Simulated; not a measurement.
# Pb3La, PBEsol with spin-orbit coupling: a self-consistent calculation at fixed positions

Program: an electronic-structure code (development build), plane waves with its own PAW datasets. The cell is a known structure type with other elements put in, at an estimated volume, with no exact symmetry. It was generated, and needn't be a real material.

## Input

Lengths are in Å, energies in eV and positions fractional. Keys for the starting density, mixing and convergence are left out.

```yaml
crystal:
  lattice:
    - [4.87736421, 0.00073747, -0.00298998]
    - [0.00073747, 4.87240229, 0.00184168]
    - [-0.00298998, 0.00184168, 4.87744738]
  atoms:
    - { symbol: Pb, position: [0.983426, 0.568377, 0.563558] }
    - { symbol: Pb, position: [0.55062, 0.961803, 0.483985] }
    - { symbol: Pb, position: [0.408522, 0.509751, 0.036805] }
    - { symbol: La, position: [0.951774, 0.054465, 0.972415] }
kpoints:
  mp_grid: { grid: [4, 4, 4], shift: [0.5, 0.5, 0.5] }
magnetization:
  noncollinear: true
  spin_orbit: true
scf:
  occupations: { method: fermi_dirac }
hamiltonian:
  pseudopotentials: { kind: paw_fr }
  xc: pbesol
basis:
  ecutwfc: 420
```

## Result

- Free energy: -41545.8188 eV per cell, -10386.4547 eV per atom (its zero depends on the PAW datasets)
- Energy extrapolated to zero smearing: -41545.7815 eV per cell
- Valence electrons: 53
- k-points at the start of the run: 32
- Spin: spinor wavefunctions, with every site's spin moment under 0.01 μB

Electrons near each atom are the smooth valence density's integral over a sphere (radii in Å: Pb 1.40, La 1.40). The spheres may overlap, only waves up to 11 Å⁻¹ are summed, and the values aren't ionic charges.

| Atom | Electrons |
|---|---|
| Pb 1 | 12.20 |
| Pb 2 | 12.17 |
| Pb 3 | 12.13 |
| La 4 | 8.28 |

Long-wave Fourier components of the smooth valence density, as its integral over the cell times exp(-iG·r), in electrons:

| h k l | d, Å | Re | Im |
|---|---|---|---|
| 0 0 1 | 4.877 | -3.11 | 1.90 |
| 1 0 0 | 4.877 | -1.73 | 0.78 |
| 0 1 0 | 4.872 | -3.35 | 5.28 |
| 1 0 -1 | 3.451 | -0.76 | -13.2 |
| 0 1 1 | 3.448 | -5.68 | -7.48 |
| 1 1 0 | 3.448 | -4.33 | 7.44 |
| 1 0 1 | 3.447 | -3.58 | 0.05 |
| 1 -1 0 | 3.446 | -3.87 | 8.20 |
| 0 1 -1 | 3.446 | -4.10 | -5.31 |
| 1 -1 -1 | 2.817 | 17.3 | 8.25 |
| 1 1 -1 | 2.816 | 22.4 | 3.25 |
| 1 1 1 | 2.815 | 22.3 | -2.04 |
| 1 -1 1 | 2.813 | 22.0 | 3.19 |
| 0 0 2 | 2.439 | 17.3 | -4.74 |

This state isn't known to be the ground state.
